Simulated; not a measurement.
# FeO3Ba, a composed functional: a self-consistent calculation at fixed positions

Program: an electronic-structure code (development build), plane waves with its own PAW datasets. The cell matches entry 4124844 of the Crystallography Open Database, at 0.986 times its volume per atom.

## Input

Lengths are in Å, energies in eV and positions fractional. Keys for the starting density, mixing and convergence are left out.

```yaml
crystal:
  lattice:
    - [4.001071, 0.0, 0.0]
    - [0.0, 4.001071, 0.0]
    - [0.0, 0.0, 4.001071]
  atoms:
    - { symbol: Fe, position: [0.5, 0.5, 0.5], spin: 4.0 }
    - { symbol: O, position: [0.5, 0.5, 0.0] }
    - { symbol: O, position: [0.0, 0.5, 0.5] }
    - { symbol: O, position: [0.5, 0.0, 0.5] }
    - { symbol: Ba, position: [0.0, 0.0, 0.0] }
kpoints:
  mp_grid: { grid: [3, 3, 3], shift: [0, 0, 0] }
magnetization:
  spin_polarized: true
scf:
  occupations: { method: fermi_dirac }
hamiltonian:
  pseudopotentials: { kind: paw }
  xc:
    exchange: pbe
    correlation: pbe
    exx: { coeff: 0.451, omega: 0.221 }
basis:
  ecutwfc: 420
```

## Result

The hybrid ran on the mesh above. Its free energy and density were then corrected to a 5×5×5 mesh, by adding the change that a PBE run showed between the two meshes.

- Free energy: -12140.3584 eV per cell, -2428.0717 eV per atom (its zero depends on the PAW datasets)
- Valence electrons: 44
- k-points at the start of the run: 4
- Spin: collinear
- Total spin moment of the cell: about 4.2 μB

Electrons near each atom are the smooth valence density's integral over a sphere (radii in Å: Fe 1.40, O 0.95, Ba 1.40). The spheres may overlap, only waves up to 11 Å⁻¹ are summed, and the values aren't ionic charges. The spin moments are the program's own, from other spheres that don't overlap.

| Atom | Electrons | Spin moment, μB |
|---|---|---|
| Fe 1 | 15.71 | 3.99 |
| O 2 | 5.70 | -0.09 |
| O 3 | 5.70 | -0.09 |
| O 4 | 5.70 | -0.09 |
| Ba 5 | 7.40 | 0.00 |

Long-wave Fourier components of the smooth valence density, as its integral over the cell times exp(-iG·r), in electrons:

| h k l | d, Å | Re | Im |
|---|---|---|---|
| 0 0 1 | 4.001 | -12.5 | 0.00 |
| 0 1 0 | 4.001 | -12.5 | 0.00 |
| 1 0 0 | 4.001 | -12.5 | 0.00 |
| 0 1 1 | 2.829 | 9.30 | 0.00 |
| 0 1 -1 | 2.829 | 9.30 | 0.00 |
| 1 0 1 | 2.829 | 9.30 | 0.00 |
| 1 0 -1 | 2.829 | 9.30 | 0.00 |
| 1 1 0 | 2.829 | 9.30 | 0.00 |
| 1 -1 0 | 2.829 | 9.30 | 0.00 |
| 1 1 1 | 2.310 | 3.35 | 0.00 |
| 1 1 -1 | 2.310 | 3.35 | 0.00 |
| 1 -1 1 | 2.310 | 3.35 | 0.00 |
| 1 -1 -1 | 2.310 | 3.35 | 0.00 |
| 0 0 2 | 2.001 | 18.3 | 0.00 |

This state isn't known to be the ground state.
